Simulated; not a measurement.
# Ta5Sb4, a composed functional: a self-consistent calculation at fixed positions

Program: an electronic-structure code (development build), plane waves with its own PAW datasets. The cell is strained, with displaced atoms. It was generated, and needn't be a real material.

## Input

Lengths are in Å, energies in eV and positions fractional. Keys for the starting density, mixing and convergence are left out.

```yaml
crystal:
  lattice:
    - [0.011419, -0.056278, 3.703542]
    - [5.166772, -5.201104, 1.949573]
    - [5.194775, 5.240526, -1.916578]
  atoms:
    - { symbol: Ta, position: [0.011578, 0.003946, 0.994046] }
    - { symbol: Ta, position: [0.277395, 0.054741, 0.672049] }
    - { symbol: Ta, position: [0.381246, 0.317175, 0.046801] }
    - { symbol: Ta, position: [0.671747, 0.957944, 0.314748] }
    - { symbol: Ta, position: [0.644084, 0.652237, 0.92167] }
    - { symbol: Sb, position: [0.050146, 0.223916, 0.340347] }
    - { symbol: Sb, position: [0.321341, 0.64395, 0.267931] }
    - { symbol: Sb, position: [0.948012, 0.788271, 0.648808] }
    - { symbol: Sb, position: [0.692265, 0.359255, 0.755068] }
kpoints:
  mp_grid: { grid: [5, 3, 3], shift: [0.0, 0.5, 0.0] }
magnetization:
  spin_polarized: false
scf:
  occupations: { method: gaussian, width: 0.0118 }
  lower_state_search: "off"
hamiltonian:
  pseudopotentials: { kind: paw }
  xc: { exchange: { b88: 0.17, rpw86: 0.83 }, correlation: lyp }
basis:
  ecutwfc: 420
```

## Result

- Free energy: -76031.8439 eV per cell, -8447.9827 eV per atom (its zero depends on the PAW datasets)
- Energy extrapolated to zero smearing: -76031.8438 eV per cell
- Valence electrons: 125
- k-points at the start of the run: 23
- Spin: not polarised

Electrons near each atom are the smooth valence density's integral over a sphere (radii in Å: Ta 1.40, Sb 1.40). The spheres may overlap, only waves up to 11 Å⁻¹ are summed, and the values aren't ionic charges.

| Atom | Electrons |
|---|---|
| Ta 1 | 11.13 |
| Ta 2 | 11.27 |
| Ta 3 | 11.17 |
| Ta 4 | 11.26 |
| Ta 5 | 11.17 |
| Sb 6 | 13.48 |
| Sb 7 | 13.18 |
| Sb 8 | 13.50 |
| Sb 9 | 13.47 |

Long-wave Fourier components of the smooth valence density, as its integral over the cell times exp(-iG·r), in electrons:

| h k l | d, Å | Re | Im |
|---|---|---|---|
| 0 0 1 | 7.362 | 6.23 | 1.68 |
| 0 1 0 | 7.305 | 10.5 | -2.29 |
| 0 1 -1 | 5.191 | -7.67 | -1.87 |
| 0 1 1 | 5.181 | -11.4 | -4.54 |
| 0 0 2 | 3.681 | -18.6 | 4.50 |
| 0 2 0 | 3.653 | -10.0 | -1.50 |
| 1 1 -1 | 3.522 | 1.97 | -2.10 |
| 1 1 0 | 3.493 | 10.7 | -2.90 |
| 1 0 -1 | 3.479 | 4.53 | -0.52 |
| 1 0 0 | 3.454 | 3.34 | -0.08 |
| 0 1 -2 | 3.290 | 0.07 | 3.29 |
| 0 1 2 | 3.285 | 8.61 | -5.47 |
| 0 2 -1 | 3.275 | 18.1 | -1.04 |
| 0 2 1 | 3.270 | -6.96 | 0.78 |

This state isn't known to be the ground state.
